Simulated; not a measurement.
# Ag2Se2Fe2, B3LYP: a self-consistent calculation at fixed positions

Program: an electronic-structure code (development build), plane waves with its own PAW datasets. The cell is a known structure type with other elements put in, at an estimated volume. It was generated, and needn't be a real material.

## Input

Lengths are in Å, energies in eV and positions fractional. Keys for the starting density, mixing and convergence are left out.

```yaml
crystal:
  lattice:
    - [3.96820041, 0.0, 0.0]
    - [0.0, 3.96820041, 0.0]
    - [0.0, 0.0, 6.66341664]
  atoms:
    - { symbol: Ag, position: [0.0, 0.0, 0.0] }
    - { symbol: Ag, position: [0.5, 0.5, 0.0] }
    - { symbol: Se, position: [0.0, 0.5, 0.2158] }
    - { symbol: Se, position: [0.5, 0.0, 0.7842] }
    - { symbol: Fe, position: [0.0, 0.5, 0.6579], spin: 4.0 }
    - { symbol: Fe, position: [0.5, 0.0, 0.3421], spin: 4.0 }
kpoints:
  mp_grid: { grid: [3, 3, 2], shift: [0, 0, 0] }
magnetization:
  spin_polarized: true
scf:
  occupations: { method: fermi_dirac, width: 0.1077 }
hamiltonian:
  pseudopotentials: { kind: paw }
  xc: b3lyp
total_charge: -2
basis:
  ecutwfc: 420
```

## Result

The hybrid ran on the mesh above. Its free energy and density were then corrected to a 5×5×3 mesh, by adding the change that a BLYP run showed between the two meshes.

- Free energy: -35102.2185 eV per cell, -5850.3698 eV per atom (its zero depends on the PAW datasets)
- Valence electrons: 104
- Spin: collinear
- Total spin moment of the cell: about 5.6 μB

Electrons near each atom are the smooth valence density's integral over a sphere (radii in Å: Ag 1.40, Se 1.40, Fe 1.40). The spheres may overlap, only waves up to 11 Å⁻¹ are summed, and the values aren't ionic charges. The spin moments are the program's own, from other spheres that don't overlap.

| Atom | Electrons | Spin moment, μB |
|---|---|---|
| Ag 1 | 18.78 | -0.01 |
| Ag 2 | 18.77 | 0.04 |
| Se 3 | 15.63 | 0.06 |
| Se 4 | 15.63 | 0.06 |
| Fe 5 | 15.30 | 2.83 |
| Fe 6 | 15.30 | 2.83 |

Long-wave Fourier components of the smooth valence density, as its integral over the cell times exp(-iG·r), in electrons:

| h k l | d, Å | Re | Im |
|---|---|---|---|
| 0 0 1 | 6.663 | 24.6 | 0.00 |
| 0 1 1 | 3.409 | 0.03 | 2.49 |
| 0 1 -1 | 3.409 | 0.03 | -2.49 |
| 1 0 1 | 3.409 | 0.03 | -2.49 |
| 1 0 -1 | 3.409 | 0.03 | 2.49 |
| 0 0 2 | 3.332 | -3.78 | 0.00 |
| 1 1 0 | 2.806 | -19.0 | 0.00 |
| 1 -1 0 | 2.806 | -19.0 | 0.00 |
| 1 1 1 | 2.586 | 29.7 | 0.00 |
| 1 1 -1 | 2.586 | 29.7 | 0.00 |
| 1 -1 1 | 2.586 | 29.7 | 0.00 |
| 1 -1 -1 | 2.586 | 29.7 | 0.00 |
| 0 1 2 | 2.552 | 0.02 | 27.2 |
| 0 1 -2 | 2.552 | 0.02 | -27.2 |

This state isn't known to be the ground state.
